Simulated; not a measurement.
# CKP2S7, r2SCAN: a self-consistent calculation at fixed positions

Program: an electronic-structure code (development build), plane waves with its own PAW datasets. The cell is a known structure type with other elements put in, then strained and with its atoms displaced. It was generated, and needn't be a real material.

## Input

Lengths are in Å, energies in eV and positions fractional. Keys for the starting density, mixing and convergence are left out.

```yaml
crystal:
  lattice:
    - [4.228848, 4.942049, -0.149909]
    - [4.081528, -4.811179, -0.028437]
    - [0.985232, 0.09259, -6.279749]
  atoms:
    - { symbol: C, position: [0.495753, 0.504292, 0.001475] }
    - { symbol: K, position: [0.089717, 0.905716, 0.486455] }
    - { symbol: P, position: [0.054378, 0.354107, 0.920004] }
    - { symbol: P, position: [0.643059, 0.955499, 0.080162] }
    - { symbol: S, position: [0.801215, 0.467031, 0.768754] }
    - { symbol: S, position: [0.532298, 0.176258, 0.225576] }
    - { symbol: S, position: [0.501409, 0.857842, 0.817777] }
    - { symbol: S, position: [0.147962, 0.476518, 0.181958] }
    - { symbol: S, position: [0.311901, 0.358878, 0.700797] }
    - { symbol: S, position: [0.635484, 0.677685, 0.280753] }
    - { symbol: S, position: [0.973669, 0.020053, 0.001392] }
kpoints:
  mp_grid: { grid: [3, 3, 3], shift: [0.5, 0.5, 0.0] }
magnetization:
  spin_polarized: false
scf:
  occupations: { method: gaussian, width: 0.2397 }
  lower_state_search: "off"
hamiltonian:
  pseudopotentials: { kind: paw }
  xc: r2scan
basis:
  ecutwfc: 500
```

## Result

- Free energy: -9651.7094 eV per cell, -877.4281 eV per atom (its zero depends on the PAW datasets)
- Energy extrapolated to zero smearing: -9651.6315 eV per cell
- Valence electrons: 65
- k-points at the start of the run: 14
- Spin: not polarised

Electrons near each atom are the smooth valence density's integral over a sphere (radii in Å: C 1.06, K 1.40, P 1.39, S 1.32). The spheres may overlap, only waves up to 11 Å⁻¹ are summed, and the values aren't ionic charges.

| Atom | Electrons |
|---|---|
| C 1 | 3.04 |
| K 2 | 7.80 |
| P 3 | 5.42 |
| P 4 | 5.63 |
| S 5 | 5.20 |
| S 6 | 5.51 |
| S 7 | 5.26 |
| S 8 | 5.36 |
| S 9 | 5.35 |
| S 10 | 5.33 |
| S 11 | 5.57 |

Long-wave Fourier components of the smooth valence density, as its integral over the cell times exp(-iG·r), in electrons:

| h k l | d, Å | Re | Im |
|---|---|---|---|
| 1 0 0 | 6.349 | -1.41 | -0.68 |
| 0 0 1 | 6.256 | 10.5 | -0.82 |
| 0 1 0 | 6.186 | -0.64 | 0.00 |
| 1 -1 0 | 4.874 | 6.42 | 3.63 |
| 1 0 1 | 4.839 | -1.85 | 7.63 |
| 0 1 1 | 4.682 | -0.79 | -8.18 |
| 0 1 -1 | 4.161 | -5.17 | -1.47 |
| 1 0 -1 | 4.152 | -5.50 | 2.68 |
| 1 1 0 | 4.090 | -1.62 | -0.08 |
| 1 -1 1 | 3.890 | -1.68 | 11.7 |
| 1 -1 -1 | 3.800 | -1.69 | 12.0 |
| 1 1 1 | 3.737 | 2.04 | -0.33 |
| 1 1 -1 | 3.177 | -9.09 | -0.06 |
| 2 0 0 | 3.175 | 8.04 | -9.59 |

This state isn't known to be the ground state.
